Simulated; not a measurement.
# Ca4C6Li2H2, PBE: a self-consistent calculation at fixed positions

Program: an electronic-structure code (development build), plane waves with its own PAW datasets. The cell is a slab in vacuum. It was generated, and needn't be a real material.

## Input

Lengths are in Å, energies in eV and positions fractional. Keys for the starting density, mixing and convergence are left out.

```yaml
crystal:
  lattice:
    - [6.905298, 0.0, 0.0]
    - [0.026808, 3.830606, 0.0]
    - [0.0, 0.0, 17.386727]
  atoms:
    - { symbol: Ca, position: [0.679666, 0.509956, 0.098097] }
    - { symbol: Ca, position: [0.188736, 0.500093, 0.155165] }
    - { symbol: Ca, position: [0.331353, 0.490691, 0.350974] }
    - { symbol: Ca, position: [0.830741, 0.502621, 0.299895] }
    - { symbol: C, position: [0.145074, 0.995832, 0.281671] }
    - { symbol: C, position: [0.651724, 0.010175, 0.373268] }
    - { symbol: C, position: [0.866076, 0.006498, 0.172079] }
    - { symbol: C, position: [0.363211, 0.000234, 0.084314] }
    - { symbol: C, position: [0.499665, 0.994363, 0.026774] }
    - { symbol: C, position: [0.012637, 0.998415, 0.225805] }
    - { symbol: Li, position: [0.003607, 0.989556, 0.027692] }
    - { symbol: Li, position: [0.506777, 0.0001, 0.225706] }
    - { symbol: H, position: [0.003373, 0.506999, 0.028953] }
    - { symbol: H, position: [0.506517, 0.509582, 0.228721] }
kpoints:
  mp_grid: { grid: [3, 5, 1], shift: [0.5, 0.0, 0.0] }
magnetization:
  spin_polarized: false
scf:
  occupations: { method: fermi_dirac }
  lower_state_search: "off"
hamiltonian:
  pseudopotentials: { kind: paw }
  xc: pbe
basis:
  ecutwfc: 420
```

## Result

- Free energy: -9210.3976 eV per cell, -657.8855 eV per atom (its zero depends on the PAW datasets)
- Energy extrapolated to zero smearing: -9210.2883 eV per cell
- Valence electrons: 72
- k-points at the start of the run: 8
- Spin: not polarised

Electrons near each atom are the smooth valence density's integral over a sphere (radii in Å: Ca 1.40, C 1.06, Li 1.40, H 0.66). The spheres may overlap, only waves up to 11 Å⁻¹ are summed, and the values aren't ionic charges.

| Atom | Electrons |
|---|---|
| Ca 1 | 8.46 |
| Ca 2 | 8.51 |
| Ca 3 | 8.41 |
| Ca 4 | 8.49 |
| C 5 | 4.09 |
| C 6 | 3.20 |
| C 7 | 3.99 |
| C 8 | 3.97 |
| C 9 | 3.85 |
| C 10 | 4.60 |
| Li 11 | 2.55 |
| Li 12 | 2.75 |
| H 13 | 0.64 |
| H 14 | 0.65 |

Long-wave Fourier components of the smooth valence density, as its integral over the cell times exp(-iG·r), in electrons:

| h k l | d, Å | Re | Im |
|---|---|---|---|
| 0 0 1 | 17.387 | 15.3 | -52.1 |
| 0 0 2 | 8.693 | -14.4 | -8.90 |
| 1 0 0 | 6.905 | -0.54 | -0.11 |
| 1 0 1 | 6.418 | -0.63 | -1.79 |
| 1 0 -1 | 6.418 | 0.83 | 3.76 |
| 0 0 3 | 5.796 | 8.20 | -7.26 |
| 1 0 2 | 5.407 | -8.26 | -0.93 |
| 1 0 -2 | 5.407 | -9.06 | 3.93 |
| 1 0 3 | 4.439 | -4.25 | 12.4 |
| 1 0 -3 | 4.439 | -5.34 | -8.74 |
| 0 0 4 | 4.347 | -8.50 | -13.3 |
| 0 1 0 | 3.831 | -6.53 | 0.28 |
| 0 1 1 | 3.741 | 2.54 | 7.89 |
| 0 1 -1 | 3.741 | 2.54 | -6.13 |

This state isn't known to be the ground state.
